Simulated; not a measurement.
# Ag2Li4Al2, r2SCAN: a self-consistent calculation at fixed positions

Program: an electronic-structure code (development build), plane waves with its own PAW datasets. The cell is a slab in vacuum. It was generated, and needn't be a real material.

## Input

Lengths are in Å, energies in eV and positions fractional. Keys for the starting density, mixing and convergence are left out.

```yaml
crystal:
  lattice:
    - [4.469952, 0.0, 0.0]
    - [2.198599, -3.864334, 0.0]
    - [0.0, 0.0, 23.2807138]
  atoms:
    - { symbol: Ag, position: [0.978766, 0.927048, 0.43761166] }
    - { symbol: Ag, position: [0.382085, 0.255294, 0.60054426] }
    - { symbol: Li, position: [0.294907, 0.304918, 0.36510908] }
    - { symbol: Li, position: [0.685523, 0.6041, 0.5163864] }
    - { symbol: Al, position: [0.315533, 0.260538, 0.47638895] }
    - { symbol: Al, position: [0.732488, 0.62632, 0.63489092] }
    - { symbol: Li, position: [0.627351, 0.595748, 0.39846824] }
    - { symbol: Li, position: [0.06681, 0.903172, 0.55370723] }
kpoints:
  mp_grid: { grid: [5, 5, 1], shift: [0.0, 0.0, 0.0] }
magnetization:
  spin_polarized: false
scf:
  occupations: { method: gaussian, width: 0.085 }
  lower_state_search: "off"
hamiltonian:
  pseudopotentials: { kind: paw }
  xc: r2scan
efield:
  axis: 3
  dipole_correction: true
  amplitude: -0.234
basis:
  ecutwfc: 500
```

## Result

- Free energy: -17108.2706 eV per cell, -2138.5338 eV per atom (its zero depends on the PAW datasets)
- Energy extrapolated to zero smearing: -17108.2664 eV per cell
- Valence electrons: 56
- k-points at the start of the run: 13
- Spin: not polarised

Electrons near each atom are the smooth valence density's integral over a sphere (radii in Å: Ag 1.40, Li 1.40, Al 1.40). The spheres may overlap, only waves up to 11 Å⁻¹ are summed, and the values aren't ionic charges.

| Atom | Electrons |
|---|---|
| Ag 1 | 18.14 |
| Ag 2 | 18.12 |
| Li 3 | 2.51 |
| Li 4 | 2.76 |
| Al 5 | 1.99 |
| Al 6 | 1.78 |
| Li 7 | 2.68 |
| Li 8 | 2.73 |

Long-wave Fourier components of the smooth valence density, as the integral over the cell of the density times exp(-iG·r), in electrons:

| h k l | d, Å | Re | Im |
|---|---|---|---|
| 0 0 1 | 23.281 | -47.6 | 3.05 |
| 0 0 2 | 11.640 | 26.5 | -3.25 |
| 0 0 3 | 7.760 | -2.36 | -0.33 |
| 0 0 4 | 5.820 | -15.6 | 6.25 |
| 0 0 5 | 4.656 | 23.2 | -11.9 |
| 1 0 0 | 3.885 | 2.34 | -7.43 |
| 0 0 6 | 3.880 | -21.3 | 14.8 |
| 0 1 0 | 3.864 | 9.71 | -6.81 |
| 1 1 0 | 3.854 | 1.35 | 16.7 |
| 1 0 1 | 3.832 | 1.62 | -4.64 |
| 1 0 -1 | 3.832 | -9.00 | 15.7 |
| 0 1 1 | 3.812 | -0.15 | 0.43 |
| 0 1 -1 | 3.812 | -18.6 | 8.18 |
| 1 1 1 | 3.802 | -5.90 | -22.9 |

This state isn't known to be the ground state.
